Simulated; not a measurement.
# Ir, PBE: a self-consistent calculation at fixed positions

Program: an electronic-structure code (development build), plane waves with its own PAW datasets. The cell matches entry 1534947 of the Crystallography Open Database, at 1.041 times its volume per atom.

## Input

Lengths are in Å, energies in eV and positions fractional. Keys for the starting density, mixing and convergence are left out.

```yaml
crystal:
  lattice:
    - [0.0, 1.976259, 1.976259]
    - [1.976259, 0.0, 1.976259]
    - [1.976259, 1.976259, 0.0]
  atoms:
    - { symbol: Ir, position: [0.0, 0.0, 0.0] }
kpoints:
  mp_grid: { grid: [8, 8, 8], shift: [0.0, 0.0, 0.0] }
magnetization:
  spin_polarized: false
scf:
  occupations: { method: tetrahedron }
  lower_state_search: "off"
hamiltonian:
  pseudopotentials: { kind: paw }
  xc: pbe
basis:
  ecutwfc: 420
```

## Result

- Free energy: -11935.2127 eV per cell, -11935.2127 eV per atom (its zero depends on the PAW datasets)
- Valence electrons: 17
- k-points at the start of the run: 29
- Spin: not polarised

Electrons near each atom are the smooth valence density's integral over a sphere (radii in Å: Ir 1.40). The spheres may overlap, only waves up to 11 Å⁻¹ are summed, and the values aren't ionic charges.

| Atom | Electrons |
|---|---|
| Ir 1 | 15.95 |

Long-wave Fourier components of the smooth valence density, as its integral over the cell times exp(-iG·r), in electrons:

| h k l | d, Å | Re | Im |
|---|---|---|---|
| 0 0 1 | 2.282 | 7.02 | 0.00 |
| 0 1 0 | 2.282 | 7.02 | 0.00 |
| 1 0 0 | 2.282 | 7.02 | 0.00 |
| 1 1 1 | 2.282 | 7.02 | 0.00 |
| 0 1 1 | 1.976 | 5.54 | 0.00 |
| 1 0 1 | 1.976 | 5.54 | 0.00 |
| 1 1 0 | 1.976 | 5.54 | 0.00 |
| 0 1 -1 | 1.397 | 2.32 | 0.00 |
| 1 0 -1 | 1.397 | 2.32 | 0.00 |
| 1 1 2 | 1.397 | 2.32 | 0.00 |
| 1 2 1 | 1.397 | 2.32 | 0.00 |
| 1 -1 0 | 1.397 | 2.32 | 0.00 |
| 2 1 1 | 1.397 | 2.32 | 0.00 |
| 0 1 2 | 1.192 | 1.20 | 0.00 |

This state isn't known to be the ground state.
